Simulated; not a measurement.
# Sb4Be4Na4, a composed functional: a self-consistent calculation at fixed positions

Program: an electronic-structure code (development build), plane waves with its own PAW datasets. The cell is a slab in vacuum. It was generated, and needn't be a real material.

## Input

Lengths are in Å, energies in eV and positions fractional. Keys for the starting density, mixing and convergence are left out.

```yaml
crystal:
  lattice:
    - [9.899218, 0.0, 0.0]
    - [2.384516, -6.717748, 0.0]
    - [0.0, 0.0, 14.012663]
  atoms:
    - { symbol: Sb, position: [0.232291, 0.47828, 0.040619] }
    - { symbol: Sb, position: [0.192349, 0.031887, 0.199509] }
    - { symbol: Sb, position: [0.715871, 0.929442, 0.127164] }
    - { symbol: Sb, position: [0.655555, 0.447199, 0.265468] }
    - { symbol: Be, position: [0.698853, 0.284711, 0.107598] }
    - { symbol: Be, position: [0.696872, 0.74682, 0.268083] }
    - { symbol: Be, position: [0.230729, 0.15787, 0.063733] }
    - { symbol: Be, position: [0.191598, 0.65208, 0.203418] }
    - { symbol: Na, position: [0.987057, 0.980891, 0.019059] }
    - { symbol: Na, position: [0.958638, 0.503307, 0.175057] }
    - { symbol: Na, position: [0.480167, 0.707639, 0.086325] }
    - { symbol: Na, position: [0.428837, 0.252777, 0.242434] }
kpoints:
  mp_grid: { grid: [2, 3, 1], shift: [0.5, 0.5, 0.0] }
magnetization:
  spin_polarized: false
scf:
  occupations: { method: fermi_dirac }
  lower_state_search: "off"
hamiltonian:
  pseudopotentials: { kind: paw }
  xc: { exchange: r2scan, correlation: pbesol }
basis:
  ecutwfc: 500
```

## Result

- Free energy: -32366.0300 eV per cell, -2697.1692 eV per atom (its zero depends on the PAW datasets)
- Energy extrapolated to zero smearing: -32366.0059 eV per cell
- Valence electrons: 104
- k-points at the start of the run: 3
- Spin: not polarised

Electrons near each atom are the smooth valence density's integral over a sphere (radii in Å: Sb 1.40, Be 1.31, Na 1.40). The spheres may overlap, only waves up to 11 Å⁻¹ are summed, and the values aren't ionic charges.

| Atom | Electrons |
|---|---|
| Sb 1 | 13.14 |
| Sb 2 | 13.18 |
| Sb 3 | 13.16 |
| Sb 4 | 13.18 |
| Be 5 | 1.43 |
| Be 6 | 1.59 |
| Be 7 | 1.82 |
| Be 8 | 1.29 |
| Na 9 | 8.15 |
| Na 10 | 8.21 |
| Na 11 | 8.19 |
| Na 12 | 8.19 |

Long-wave Fourier components of the smooth valence density, as its integral over the cell times exp(-iG·r), in electrons:

| h k l | d, Å | Re | Im |
|---|---|---|---|
| 0 0 1 | 14.013 | 51.7 | -70.5 |
| 1 0 0 | 9.329 | -4.08 | -3.64 |
| 1 0 1 | 7.765 | 9.76 | -0.85 |
| 1 0 -1 | 7.765 | 2.44 | -17.9 |
| 0 0 2 | 7.006 | -15.4 | -45.8 |
| 0 1 0 | 6.718 | -3.44 | -2.21 |
| 1 1 0 | 6.598 | 0.87 | 1.74 |
| 0 1 1 | 6.058 | -2.29 | 10.1 |
| 0 1 -1 | 6.058 | 9.31 | 4.41 |
| 1 1 1 | 5.969 | -9.51 | 12.6 |
| 1 1 -1 | 5.969 | 5.18 | 8.94 |
| 1 0 2 | 5.602 | 8.41 | -13.3 |
| 1 0 -2 | 5.602 | 14.4 | -8.18 |
| 0 1 2 | 4.849 | 11.3 | 5.46 |

This state isn't known to be the ground state.
